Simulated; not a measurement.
# Au2I6Cs2, r2SCAN: a self-consistent calculation at fixed positions

Program: an electronic-structure code (development build), plane waves with its own PAW datasets. The cell is strained, with displaced atoms. It was generated, and needn't be a real material.

## Input

Lengths are in Å, energies in eV and positions fractional. Keys for the starting density, mixing and convergence are left out.

```yaml
crystal:
  lattice:
    - [-0.003107, 8.077165, 0.041246]
    - [7.994019, -0.003107, 0.013905]
    - [3.985308, 4.006926, -5.867504]
  atoms:
    - { symbol: Au, position: [0.989239, 0.997362, 0.989791] }
    - { symbol: Au, position: [0.504089, 0.500695, 0.997517] }
    - { symbol: I, position: [0.225548, 0.238219, 0.991918] }
    - { symbol: I, position: [0.214383, 0.772299, 0.000744] }
    - { symbol: I, position: [0.763532, 0.771198, 0.99067] }
    - { symbol: I, position: [0.758927, 0.242044, 0.987601] }
    - { symbol: I, position: [0.726675, 0.709585, 0.584291] }
    - { symbol: I, position: [0.306536, 0.269824, 0.455157] }
    - { symbol: Cs, position: [0.753663, 0.249183, 0.519476] }
    - { symbol: Cs, position: [0.230237, 0.736396, 0.497831] }
kpoints:
  mp_grid: { grid: [3, 3, 3], shift: [0.5, 0.0, 0.0] }
magnetization:
  spin_polarized: false
scf:
  occupations: { method: gaussian, width: 0.2048 }
  lower_state_search: "off"
hamiltonian:
  pseudopotentials: { kind: paw }
  xc: r2scan
basis:
  ecutwfc: 500
```

## Result

- Free energy: -82874.5722 eV per cell, -8287.4572 eV per atom (its zero depends on the PAW datasets)
- Energy extrapolated to zero smearing: -82874.5709 eV per cell
- Valence electrons: 158
- k-points at the start of the run: 14
- Spin: not polarised

Electrons near each atom are the smooth valence density's integral over a sphere (radii in Å: Au 1.40, I 1.40, Cs 1.40). The spheres may overlap, only waves up to 11 Å⁻¹ are summed, and the values aren't ionic charges.

| Atom | Electrons |
|---|---|
| Au 1 | 17.96 |
| Au 2 | 17.94 |
| I 3 | 15.10 |
| I 4 | 15.14 |
| I 5 | 15.15 |
| I 6 | 15.11 |
| I 7 | 15.22 |
| I 8 | 15.12 |
| Cs 9 | 6.68 |
| Cs 10 | 6.68 |

Long-wave Fourier components of the smooth valence density, as the integral over the cell of the density times exp(-iG·r), in electrons:

| h k l | d, Å | Re | Im |
|---|---|---|---|
| 1 0 0 | 6.695 | 1.28 | 2.87 |
| 1 0 1 | 6.632 | -0.23 | 4.13 |
| 0 1 0 | 6.627 | -0.27 | -0.30 |
| 0 1 1 | 6.606 | 2.03 | 1.58 |
| 0 0 1 | 5.895 | 51.8 | 8.00 |
| 1 -1 0 | 5.684 | 49.4 | -6.19 |
| 1 1 1 | 5.679 | 49.2 | -2.54 |
| 1 1 0 | 4.110 | 15.9 | 3.47 |
| 1 -1 -1 | 4.101 | 16.8 | -1.12 |
| 1 -1 1 | 4.082 | 15.9 | 6.84 |
| 1 1 2 | 4.070 | 15.6 | 9.56 |
| 2 0 1 | 4.038 | 13.0 | -13.2 |
| 0 2 1 | 3.997 | 13.8 | 3.34 |
| 1 0 -1 | 3.548 | 21.0 | 1.00 |

This state isn't known to be the ground state.
